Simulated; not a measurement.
# O4Ga2Se2, r2SCAN: a self-consistent calculation at fixed positions

Program: an electronic-structure code (development build), plane waves with its own PAW datasets. The cell is disordered. It was generated, and needn't be a real material.

## Input

Lengths are in Å, energies in eV and positions fractional. Keys for the starting density, mixing and convergence are left out.

```yaml
crystal:
  lattice:
    - [5.220918, -0.108103, 0.212332]
    - [-0.612988, 4.686701, 0.27009]
    - [-0.036242, -0.031902, 5.101922]
  atoms:
    - { symbol: O, position: [0.220372, 0.05491, 0.827065] }
    - { symbol: O, position: [0.101961, 0.366292, 0.524402] }
    - { symbol: O, position: [0.04961, 0.133787, 0.194272] }
    - { symbol: O, position: [0.23031, 0.790691, 0.41774] }
    - { symbol: Ga, position: [0.440873, 0.556935, 0.823335] }
    - { symbol: Ga, position: [0.947769, 0.62863, 0.058468] }
    - { symbol: Se, position: [0.523243, 0.279929, 0.344235] }
    - { symbol: Se, position: [0.753037, 0.108798, 0.817002] }
kpoints:
  mp_grid: { grid: [4, 4, 4], shift: [0.5, 0.5, 0.5] }
magnetization:
  spin_polarized: false
scf:
  occupations: { method: methfessel_paxton, width: 0.0247 }
  lower_state_search: "off"
hamiltonian:
  pseudopotentials: { kind: paw }
  xc: r2scan
basis:
  ecutwfc: 500
```

## Result

- Free energy: -20793.9207 eV per cell, -2599.2401 eV per atom (its zero depends on the PAW datasets)
- Energy extrapolated to zero smearing: -20793.9206 eV per cell
- Valence electrons: 82
- k-points at the start of the run: 32
- Spin: not polarised

Electrons near each atom are the smooth valence density's integral over a sphere (radii in Å: O 0.95, Ga 1.40, Se 1.40). The spheres may overlap, only waves up to 11 Å⁻¹ are summed, and the values aren't ionic charges.

| Atom | Electrons |
|---|---|
| O 1 | 5.32 |
| O 2 | 5.29 |
| O 3 | 5.29 |
| O 4 | 5.28 |
| Ga 5 | 11.56 |
| Ga 6 | 11.54 |
| Se 7 | 14.59 |
| Se 8 | 14.62 |

Long-wave Fourier components of the smooth valence density, as its integral over the cell times exp(-iG·r), in electrons:

| h k l | d, Å | Re | Im |
|---|---|---|---|
| 1 0 0 | 5.165 | -2.01 | -0.39 |
| 0 0 1 | 5.091 | 7.52 | 4.89 |
| 0 1 0 | 4.675 | -3.42 | -14.3 |
| 1 -1 0 | 3.757 | -2.08 | -3.78 |
| 1 0 1 | 3.704 | 4.70 | 4.96 |
| 1 0 -1 | 3.552 | 13.0 | 14.1 |
| 0 1 1 | 3.546 | -2.55 | 13.3 |
| 0 1 -1 | 3.349 | 2.15 | 4.48 |
| 1 1 0 | 3.234 | 13.3 | 13.4 |
| 1 -1 -1 | 3.046 | 23.8 | -0.66 |
| 1 -1 1 | 3.000 | -18.2 | 1.99 |
| 1 1 1 | 2.815 | 0.28 | 8.46 |
| 1 1 -1 | 2.652 | -3.90 | -9.03 |
| 2 0 0 | 2.582 | 9.09 | -0.18 |

This state isn't known to be the ground state.
